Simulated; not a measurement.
# Ni2Si3, a composed functional: a self-consistent calculation at fixed positions

Program: an electronic-structure code (development build), plane waves with its own PAW datasets. The cell is a known structure type with other elements put in, then strained and with its atoms displaced. It was generated, and needn't be a real material.

## Input

Lengths are in Å, energies in eV and positions fractional. Keys for the starting density, mixing and convergence are left out.

```yaml
crystal:
  lattice:
    - [3.84164, -0.1011, 0.007586]
    - [-2.008375, 3.432104, 0.063544]
    - [0.009294, 0.095258, 5.045294]
  atoms:
    - { symbol: Ni, position: [0.366277, 0.689682, 0.189902] }
    - { symbol: Ni, position: [0.684712, 0.346739, 0.805743] }
    - { symbol: Si, position: [0.971265, 0.98686, 0.007181] }
    - { symbol: Si, position: [0.331033, 0.656726, 0.599282] }
    - { symbol: Si, position: [0.652578, 0.315949, 0.371933] }
kpoints:
  mp_grid: { grid: [6, 5, 4], shift: [0.0, 0.0, 0.0] }
magnetization:
  spin_polarized: false
scf:
  occupations: { method: tetrahedron }
  lower_state_search: "off"
hamiltonian:
  pseudopotentials: { kind: paw }
  xc: { exchange: { b88: 0.63, pbe: 0.37 }, correlation: pbe }
basis:
  ecutwfc: 420
```

## Result

- Free energy: -13602.9401 eV per cell, -2720.5880 eV per atom (its zero depends on the PAW datasets)
- Valence electrons: 48
- k-points at the start of the run: 62
- Spin: not polarised

Electrons near each atom are the smooth valence density's integral over a sphere (radii in Å: Ni 1.38, Si 1.40). The spheres may overlap, only waves up to 11 Å⁻¹ are summed, and the values aren't ionic charges.

| Atom | Electrons |
|---|---|
| Ni 1 | 18.37 |
| Ni 2 | 18.12 |
| Si 3 | 3.59 |
| Si 4 | 3.84 |
| Si 5 | 3.74 |

Long-wave Fourier components of the smooth valence density, as its integral over the cell times exp(-iG·r), in electrons:

| h k l | d, Å | Re | Im |
|---|---|---|---|
| 0 0 1 | 5.042 | 10.2 | -0.29 |
| 1 -1 0 | 3.414 | -14.0 | 0.86 |
| 0 1 0 | 3.376 | -13.5 | 1.59 |
| 1 0 0 | 3.264 | -15.2 | 2.64 |
| 0 1 1 | 2.857 | 18.0 | -1.81 |
| 1 -1 -1 | 2.847 | -23.7 | 1.49 |
| 1 -1 1 | 2.808 | 17.6 | -0.52 |
| 1 0 1 | 2.770 | -23.0 | 4.15 |
| 0 1 -1 | 2.756 | -23.4 | 3.44 |
| 1 0 -1 | 2.711 | 15.7 | -2.52 |
| 0 0 2 | 2.521 | -17.9 | -0.52 |
| 0 1 2 | 2.059 | 20.1 | -1.75 |
| 1 -1 -2 | 2.043 | -4.58 | 0.41 |
| 1 0 2 | 2.018 | -3.17 | 0.42 |

This state isn't known to be the ground state.
